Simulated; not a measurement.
# HoB2Co3, PBE: a self-consistent calculation at fixed positions

Program: an electronic-structure code (development build), plane waves with its own PAW datasets. The cell is a known structure type with other elements put in, at an estimated volume. It was generated, and needn't be a real material.

## Input

Lengths are in Å, energies in eV and positions fractional. Keys for the starting density, mixing and convergence are left out.

```yaml
crystal:
  lattice:
    - [2.671845, 4.627766, 0.0]
    - [-2.671845, 4.627766, 0.0]
    - [0.0, 0.0, 2.94949]
  atoms:
    - { symbol: Ho, position: [0.0, 0.0, 0.0] }
    - { symbol: B, position: [0.3333, 0.3334, 0.0] }
    - { symbol: B, position: [0.6666, 0.6667, 0.0] }
    - { symbol: Co, position: [0.5, 0.5, 0.5] }
    - { symbol: Co, position: [0.5, 0.0, 0.5] }
    - { symbol: Co, position: [0.0, 0.5, 0.5] }
kpoints:
  mp_grid: { grid: [4, 4, 6], shift: [0.0, 0.0, 0.5] }
magnetization:
  spin_polarized: false
scf:
  occupations: { method: fermi_dirac }
  lower_state_search: "off"
hamiltonian:
  pseudopotentials: { kind: paw }
  xc: pbe
basis:
  ecutwfc: 420
```

## Result

- Free energy: -27009.3449 eV per cell, -4501.5575 eV per atom (its zero depends on the PAW datasets)
- Energy extrapolated to zero smearing: -27008.9542 eV per cell
- Valence electrons: 78
- k-points at the start of the run: 21
- Spin: not polarised

Electrons near each atom are the smooth valence density's integral over a sphere (radii in Å: Ho 1.40, B 1.15, Co 1.39). The spheres may overlap, only waves up to 11 Å⁻¹ are summed, and the values aren't ionic charges.

| Atom | Electrons |
|---|---|
| Ho 1 | 19.10 |
| B 2 | 2.82 |
| B 3 | 2.82 |
| Co 4 | 17.01 |
| Co 5 | 17.01 |
| Co 6 | 17.01 |

Long-wave Fourier components of the smooth valence density, as its integral over the cell times exp(-iG·r), in electrons:

| h k l | d, Å | Re | Im |
|---|---|---|---|
| 0 0 1 | 2.950 | -21.4 | 0.00 |
| 1 -1 0 | 2.672 | 2.72 | 0.00 |
| 1 2 0 | 2.672 | 2.72 | 0.00 |
| 2 1 0 | 2.672 | 2.72 | 0.00 |
| 0 1 1 | 2.487 | 22.1 | 0.00 |
| 0 1 -1 | 2.487 | 22.1 | 0.00 |
| 1 0 1 | 2.487 | 22.1 | 0.00 |
| 1 0 -1 | 2.487 | 22.1 | 0.00 |
| 1 1 1 | 2.487 | 22.1 | 0.00 |
| 1 1 -1 | 2.487 | 22.1 | 0.00 |
| 0 2 0 | 2.314 | 42.3 | 0.00 |
| 2 0 0 | 2.314 | 42.3 | 0.00 |
| 2 2 0 | 2.314 | 42.3 | 0.00 |
| 1 -1 1 | 1.980 | 19.6 | 0.00 |

This state isn't known to be the ground state.
